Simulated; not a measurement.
# Ga4Ni2Y2, PBE0: a self-consistent calculation at fixed positions

Program: an electronic-structure code (development build), plane waves with its own PAW datasets. The cell is strained, with displaced atoms. It was generated, and needn't be a real material.

## Input

Lengths are in Å, energies in eV and positions fractional. Keys for the starting density, mixing and convergence are left out.

```yaml
crystal:
  lattice:
    - [4.182752, 0.015072, -0.024545]
    - [2.073042, -5.099611, -0.043197]
    - [0.039333, -0.040741, -6.701408]
  atoms:
    - { symbol: Ga, position: [0.367019, 0.300848, 0.912776] }
    - { symbol: Ga, position: [0.692477, 0.686067, 0.472478] }
    - { symbol: Ga, position: [0.633687, 0.722633, 0.028556] }
    - { symbol: Ga, position: [0.334382, 0.271104, 0.570493] }
    - { symbol: Ni, position: [0.73556, 0.429768, 0.710327] }
    - { symbol: Ni, position: [0.204702, 0.535116, 0.276552] }
    - { symbol: "Y", position: [0.108049, 0.771971, 0.746501] }
    - { symbol: "Y", position: [0.908238, 0.171586, 0.25047] }
kpoints:
  mp_grid: { grid: [3, 2, 2], shift: [0, 0, 0] }
magnetization:
  spin_polarized: false
scf:
  occupations: { method: gaussian, width: 0.0515 }
hamiltonian:
  pseudopotentials: { kind: paw }
  xc: pbe0
basis:
  ecutwfc: 420
```

## Result

The hybrid ran on the mesh above. Its free energy and density were then corrected to a 5×4×3 mesh, by adding the change that a PBE run showed between the two meshes.

- Free energy: -34514.2393 eV per cell, -4314.2799 eV per atom (its zero depends on the PAW datasets)
- Valence electrons: 110
- k-points at the start of the run: 8
- Spin: not polarised

Electrons near each atom are the smooth valence density's integral over a sphere (radii in Å: Ga 1.40, Ni 1.38, Y 1.40). The spheres may overlap, only waves up to 11 Å⁻¹ are summed, and the values aren't ionic charges.

| Atom | Electrons |
|---|---|
| Ga 1 | 12.27 |
| Ga 2 | 12.47 |
| Ga 3 | 12.01 |
| Ga 4 | 12.41 |
| Ni 5 | 18.27 |
| Ni 6 | 17.75 |
| Y 7 | 9.03 |
| Y 8 | 8.79 |

Long-wave Fourier components of the smooth valence density, as its integral over the cell times exp(-iG·r), in electrons:

| h k l | d, Å | Re | Im |
|---|---|---|---|
| 0 0 1 | 6.701 | -7.88 | 6.89 |
| 0 1 0 | 5.107 | -37.1 | -2.84 |
| 0 1 1 | 4.086 | 16.3 | 0.18 |
| 0 1 -1 | 4.038 | -3.06 | 4.81 |
| 1 0 0 | 3.880 | -8.90 | 0.71 |
| 1 1 0 | 3.861 | -9.50 | 3.57 |
| 1 1 1 | 3.368 | 12.0 | 5.26 |
| 1 0 1 | 3.367 | -15.2 | -11.0 |
| 0 0 2 | 3.350 | -9.47 | -1.41 |
| 1 0 -1 | 3.349 | 6.07 | 7.74 |
| 1 1 -1 | 3.323 | -7.98 | -2.22 |
| 0 1 2 | 2.817 | 10.9 | 7.36 |
| 0 1 -2 | 2.786 | 15.6 | 8.72 |
| 1 -1 0 | 2.650 | 17.9 | -2.80 |

This state isn't known to be the ground state.
